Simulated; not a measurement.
# Ge2Os2Nd, r2SCAN: a self-consistent calculation at fixed positions

Program: an electronic-structure code (development build), plane waves with its own PAW datasets. The cell is a known structure type with other elements put in, then strained and with its atoms displaced. It was generated, and needn't be a real material.

## Input

Lengths are in Å, energies in eV and positions fractional. Keys for the starting density, mixing and convergence are left out.

```yaml
crystal:
  lattice:
    - [0.039123, 3.996199, -0.034946]
    - [4.159708, 0.039123, -0.025932]
    - [2.130179, 2.059118, -4.962871]
  atoms:
    - { symbol: Ge, position: [0.387979, 0.379654, 0.252651] }
    - { symbol: Ge, position: [0.624703, 0.636962, 0.750603] }
    - { symbol: Os, position: [0.719768, 0.225699, 0.49729] }
    - { symbol: Os, position: [0.241114, 0.738281, 0.503588] }
    - { symbol: Nd, position: [0.989119, 0.983748, 0.011183] }
kpoints:
  mp_grid: { grid: [5, 5, 4], shift: [0.5, 0.5, 0.5] }
magnetization:
  spin_polarized: false
scf:
  occupations: { method: gaussian, width: 0.0115 }
  lower_state_search: standard
hamiltonian:
  pseudopotentials: { kind: paw }
  xc: r2scan
basis:
  ecutwfc: 500
```

## Result

- Free energy: -38744.6650 eV per cell, -7748.9330 eV per atom (its zero depends on the PAW datasets)
- Energy extrapolated to zero smearing: -38744.6648 eV per cell
- Valence electrons: 74
- k-points at the start of the run: 50
- Spin: not polarised

Electrons near each atom are the smooth valence density's integral over a sphere (radii in Å: Ge 1.40, Os 1.40, Nd 1.40). The spheres may overlap, only waves up to 11 Å⁻¹ are summed, and the values aren't ionic charges.

| Atom | Electrons |
|---|---|
| Ge 1 | 14.02 |
| Ge 2 | 13.96 |
| Os 3 | 15.37 |
| Os 4 | 15.29 |
| Nd 5 | 11.63 |

Long-wave Fourier components of the smooth valence density, as its integral over the cell times exp(-iG·r), in electrons:

| h k l | d, Å | Re | Im |
|---|---|---|---|
| 0 0 1 | 4.932 | -15.8 | -0.65 |
| 0 1 1 | 3.849 | -8.54 | 1.11 |
| 0 1 0 | 3.816 | -5.75 | 1.75 |
| 1 0 1 | 3.725 | -4.30 | 0.93 |
| 1 0 0 | 3.681 | -9.10 | 1.01 |
| 1 1 1 | 2.909 | 8.06 | -5.47 |
| 1 -1 0 | 2.854 | 7.51 | -0.15 |
| 0 1 2 | 2.595 | 18.9 | -0.97 |
| 0 1 -1 | 2.564 | 17.6 | 0.33 |
| 1 0 2 | 2.560 | 16.6 | -1.36 |
| 1 1 2 | 2.529 | 18.9 | 3.63 |
| 1 0 -1 | 2.518 | 17.5 | 0.42 |
| 1 1 0 | 2.483 | 19.2 | 4.22 |
| 1 -1 1 | 2.474 | 18.0 | -0.40 |

This state isn't known to be the ground state.
